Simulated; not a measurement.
# Cr2TaO3, a composed functional: a self-consistent calculation at fixed positions

Program: an electronic-structure code (development build), plane waves with its own PAW datasets. The cell is a known structure type with other elements put in, at an estimated volume. It was generated, and needn't be a real material.

## Input

Lengths are in Å, energies in eV and positions fractional. Keys for the starting density, mixing and convergence are left out.

```yaml
crystal:
  lattice:
    - [2.650427, 4.590673, 0.0]
    - [-2.650427, 4.590673, 0.0]
    - [0.0, 0.0, 3.564453]
  atoms:
    - { symbol: Cr, position: [0.3333, 0.3334, 0.5], spin: 3.0 }
    - { symbol: Cr, position: [0.6666, 0.6667, 0.5], spin: 3.0 }
    - { symbol: Ta, position: [0.0, 0.0, 0.0], spin: 0.0 }
    - { symbol: O, position: [0.5, 0.5, 0.0], spin: 0.0 }
    - { symbol: O, position: [0.5, 0.0, 0.0], spin: 0.0 }
    - { symbol: O, position: [0.0, 0.5, 0.0], spin: 0.0 }
kpoints:
  mp_grid: { grid: [2, 2, 3], shift: [0, 0, 0] }
magnetization:
  spin_polarized: true
scf:
  occupations: { method: fermi_dirac }
hamiltonian:
  pseudopotentials: { kind: paw }
  xc:
    exchange: hjs_pbesol
    correlation: pbesol
    exx: { coeff: 0.263, omega: 0.251 }
basis:
  ecutwfc: 420
```

## Result

The hybrid ran on the mesh above. Its free energy and density were then corrected to a 4×4×5 mesh, by adding the change that a PBEsol run showed between the two meshes.

- Free energy: -18238.0206 eV per cell, -3039.6701 eV per atom (its zero depends on the PAW datasets)
- Valence electrons: 59
- k-points at the start of the run: 6
- Spin: collinear
- Total spin moment of the cell: about 5.9 μB

Electrons near each atom are the smooth valence density's integral over a sphere (radii in Å: Cr 1.40, Ta 1.40, O 0.95). The spheres may overlap, only waves up to 11 Å⁻¹ are summed, and the values aren't ionic charges. The spin moments are the program's own, from other spheres that don't overlap.

| Atom | Electrons | Spin moment, μB |
|---|---|---|
| Cr 1 | 12.78 | 3.35 |
| Cr 2 | 12.78 | 3.35 |
| Ta 3 | 10.44 | -1.09 |
| O 4 | 5.55 | -0.07 |
| O 5 | 5.55 | -0.07 |
| O 6 | 5.55 | -0.07 |

Long-wave Fourier components of the smooth valence density, as its integral over the cell times exp(-iG·r), in electrons:

| h k l | d, Å | Re | Im |
|---|---|---|---|
| 0 1 0 | 4.591 | -7.58 | 0.04 |
| 1 0 0 | 4.591 | -7.58 | -0.04 |
| 1 1 0 | 4.591 | -7.56 | 0.00 |
| 0 0 1 | 3.564 | 1.65 | 0.00 |
| 0 1 1 | 2.815 | 10.4 | -0.04 |
| 0 1 -1 | 2.815 | 10.4 | -0.04 |
| 1 0 1 | 2.815 | 10.4 | 0.04 |
| 1 0 -1 | 2.815 | 10.4 | 0.04 |
| 1 1 1 | 2.815 | 10.4 | 0.00 |
| 1 1 -1 | 2.815 | 10.4 | 0.00 |
| 1 -1 0 | 2.650 | 18.7 | 0.03 |
| 1 2 0 | 2.650 | 18.7 | -0.02 |
| 2 1 0 | 2.650 | 18.7 | 0.02 |
| 0 2 0 | 2.295 | 7.56 | -0.13 |

This state isn't known to be the ground state.
